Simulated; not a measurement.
# InAg2, PBE: a self-consistent calculation at fixed positions

Program: an electronic-structure code (development build), plane waves with its own PAW datasets. The cell is a crystal's, with a point defect. It was generated, and needn't be a real material.

## Input

Lengths are in Å, energies in eV and positions fractional. Keys for the starting density, mixing and convergence are left out.

```yaml
crystal:
  lattice:
    - [0.018745, 3.62427, 3.577033]
    - [3.689502, -0.029538, 3.625315]
    - [3.658642, 3.641692, 0.001322]
  atoms:
    - { symbol: In, position: [0.478268, 0.511485, 0.522774] }
    - { symbol: Ag, position: [0.245378, 0.254183, 0.26332] }
    - { symbol: Ag, position: [0.736902, 0.756065, 0.769458] }
kpoints:
  mp_grid: { grid: [4, 4, 4], shift: [0.0, 0.5, 0.0] }
magnetization:
  spin_polarized: false
scf:
  occupations: { method: fermi_dirac }
  lower_state_search: "off"
hamiltonian:
  pseudopotentials: { kind: paw }
  xc: pbe
basis:
  ecutwfc: 420
```

## Result

- Free energy: -20777.6808 eV per cell, -6925.8936 eV per atom (its zero depends on the PAW datasets)
- Energy extrapolated to zero smearing: -20777.6572 eV per cell
- Valence electrons: 51
- k-points at the start of the run: 32
- Spin: not polarised

Electrons near each atom are the smooth valence density's integral over a sphere (radii in Å: In 1.40, Ag 1.40). The spheres may overlap, only waves up to 11 Å⁻¹ are summed, and the values aren't ionic charges.

| Atom | Electrons |
|---|---|
| In 1 | 11.27 |
| Ag 2 | 17.84 |
| Ag 3 | 17.84 |

Long-wave Fourier components of the smooth valence density, as the integral over the cell of the density times exp(-iG·r), in electrons:

| h k l | d, Å | Re | Im |
|---|---|---|---|
| 0 1 0 | 4.242 | -9.33 | 0.68 |
| 1 1 1 | 4.196 | -9.38 | 0.74 |
| 0 0 1 | 4.194 | -8.77 | 1.29 |
| 1 0 0 | 4.167 | -10.1 | -1.33 |
| 0 1 1 | 3.664 | -19.7 | 1.97 |
| 1 0 1 | 3.647 | -19.7 | 1.29 |
| 1 1 0 | 3.600 | -19.6 | -0.10 |
| 1 -1 0 | 2.589 | 28.7 | 3.32 |
| 1 2 1 | 2.586 | 28.7 | -3.48 |
| 1 1 2 | 2.581 | 28.3 | -5.49 |
| 0 1 -1 | 2.579 | 28.8 | 2.04 |
| 1 0 -1 | 2.551 | 28.0 | 5.26 |
| 2 1 1 | 2.546 | 28.5 | -0.16 |
| 0 2 1 | 2.218 | -5.81 | 1.65 |

This state isn't known to be the ground state.
